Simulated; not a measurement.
# O6Zr2CuTe, a composed functional: a self-consistent calculation at fixed positions

Program: an electronic-structure code (development build), plane waves with its own PAW datasets. The cell is a known structure type with other elements put in, at an estimated volume. It was generated, and needn't be a real material.

## Input

Lengths are in Å, energies in eV and positions fractional. Keys for the starting density, mixing and convergence are left out.

```yaml
crystal:
  lattice:
    - [0.0, 5.140711, 0.0]
    - [5.140711, 0.0, 0.0]
    - [2.570356, 2.570356, -4.007082]
  atoms:
    - { symbol: O, position: [0.206, 0.297, 0.0] }
    - { symbol: O, position: [0.297, 0.794, 0.0] }
    - { symbol: O, position: [0.794, 0.703, 0.0] }
    - { symbol: O, position: [0.703, 0.206, 0.0] }
    - { symbol: O, position: [0.28, 0.28, 0.44] }
    - { symbol: O, position: [0.72, 0.72, 0.56] }
    - { symbol: Zr, position: [0.75, 0.25, 0.5] }
    - { symbol: Zr, position: [0.25, 0.75, 0.5] }
    - { symbol: Cu, position: [0.0, 0.0, 0.0] }
    - { symbol: Te, position: [0.5, 0.5, 0.0] }
kpoints:
  mp_grid: { grid: [4, 4, 5], shift: [0.0, 0.0, 0.5] }
magnetization:
  spin_polarized: false
scf:
  occupations: { method: cold, width: 0.0629 }
  lower_state_search: "off"
hamiltonian:
  pseudopotentials: { kind: paw }
  xc: { exchange: { rpw86: 0.89, pbe: 0.11 }, correlation: lyp }
basis:
  ecutwfc: 420
```

## Result

- Free energy: -25537.8516 eV per cell, -2553.7852 eV per atom (its zero depends on the PAW datasets)
- Energy extrapolated to zero smearing: -25537.8509 eV per cell
- Valence electrons: 95
- k-points at the start of the run: 42
- Spin: not polarised

Electrons near each atom are the smooth valence density's integral over a sphere (radii in Å: O 0.95, Zr 1.40, Cu 1.40, Te 1.40). The spheres may overlap, only waves up to 11 Å⁻¹ are summed, and the values aren't ionic charges.

| Atom | Electrons |
|---|---|
| O 1 | 5.93 |
| O 2 | 5.93 |
| O 3 | 5.93 |
| O 4 | 5.93 |
| O 5 | 5.92 |
| O 6 | 5.92 |
| Zr 7 | 9.90 |
| Zr 8 | 9.90 |
| Cu 9 | 19.92 |
| Te 10 | 16.88 |

Long-wave Fourier components of the smooth valence density, as its integral over the cell times exp(-iG·r), in electrons:

| h k l | d, Å | Re | Im |
|---|---|---|---|
| 0 1 0 | 4.327 | 2.65 | 0.00 |
| 0 1 1 | 4.327 | 2.65 | 0.00 |
| 1 0 0 | 4.327 | 2.65 | 0.00 |
| 1 0 1 | 4.327 | 2.65 | 0.00 |
| 0 0 1 | 4.007 | 22.9 | 0.00 |
| 1 1 1 | 3.635 | 20.4 | 0.00 |
| 1 -1 0 | 3.635 | 20.4 | 0.00 |
| 1 1 0 | 2.692 | 23.5 | 0.00 |
| 1 1 2 | 2.692 | 23.5 | 0.00 |
| 1 -1 1 | 2.692 | 23.5 | 0.00 |
| 1 -1 -1 | 2.692 | 23.5 | 0.00 |
| 0 2 1 | 2.570 | 25.6 | 0.00 |
| 2 0 1 | 2.570 | 25.6 | 0.00 |
| 0 1 2 | 2.370 | 9.41 | 0.00 |

This state isn't known to be the ground state.
